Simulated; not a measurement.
# VN2Cl2, HSE06: a self-consistent calculation at fixed positions

Program: an electronic-structure code (development build), plane waves with its own PAW datasets. The cell is a known structure type with other elements put in, at an estimated volume. It was generated, and needn't be a real material.

## Input

Lengths are in Å, energies in eV and positions fractional. Keys for the starting density, mixing and convergence are left out.

```yaml
crystal:
  lattice:
    - [3.91218657, 3.96516962, 0.0]
    - [3.91218657, -3.96516962, 0.0]
    - [0.0, 0.0, -3.78808053]
  atoms:
    - { symbol: V, position: [0.0, 0.0, 0.0], spin: 2.0 }
    - { symbol: "N", position: [0.25, 0.75, 0.0] }
    - { symbol: "N", position: [0.75, 0.25, 0.0] }
    - { symbol: Cl, position: [0.226, 0.226, 0.5] }
    - { symbol: Cl, position: [0.774, 0.774, 0.5] }
kpoints:
  mp_grid: { grid: [3, 3, 5], shift: [0, 0, 0] }
magnetization:
  spin_polarized: true
scf:
  occupations: { method: gaussian, width: 0.0949 }
hamiltonian:
  pseudopotentials: { kind: paw }
  xc: hse06
basis:
  ecutwfc: 420
```

## Result

- Free energy: -5835.1408 eV per cell, -1167.0282 eV per atom (its zero depends on the PAW datasets)
- Energy extrapolated to zero smearing: -5835.1408 eV per cell
- Valence electrons: 37
- k-points at the start of the run: 12
- Spin: collinear
- Total spin moment of the cell: about -3.0 μB

Electrons near each atom are the smooth valence density's integral over a sphere (radii in Å: V 1.40, N 1.02, Cl 1.28). The spheres may overlap, only waves up to 11 Å⁻¹ are summed, and the values aren't ionic charges. The spin moments are the program's own, from other spheres that don't overlap.

| Atom | Electrons | Spin moment, μB |
|---|---|---|
| V 1 | 12.04 | 1.51 |
| N 2 | 4.26 | -1.77 |
| N 3 | 4.26 | -1.77 |
| Cl 4 | 6.17 | -0.11 |
| Cl 5 | 6.17 | -0.11 |

Long-wave Fourier components of the smooth valence density, as its integral over the cell times exp(-iG·r), in electrons:

| h k l | d, Å | Re | Im |
|---|---|---|---|
| 0 1 0 | 5.570 | 12.6 | 0.00 |
| 1 0 0 | 5.570 | 12.6 | 0.00 |
| 1 -1 0 | 3.965 | 11.2 | 0.00 |
| 1 1 0 | 3.912 | 8.35 | 0.00 |
| 0 0 1 | 3.788 | 7.78 | 0.00 |
| 0 1 1 | 3.132 | 7.31 | 0.00 |
| 0 1 -1 | 3.132 | 7.29 | 0.00 |
| 1 0 1 | 3.132 | 7.29 | 0.00 |
| 1 0 -1 | 3.132 | 7.31 | 0.00 |
| 0 2 0 | 2.785 | -4.09 | 0.00 |
| 2 0 0 | 2.785 | -4.09 | 0.00 |
| 1 -1 1 | 2.739 | -4.32 | 0.00 |
| 1 -1 -1 | 2.739 | -4.28 | 0.00 |
| 1 1 1 | 2.721 | 19.4 | 0.00 |

This state isn't known to be the ground state. A hybrid can settle in a wrong state on a partly filled d or f shell, so these values are doubtful.
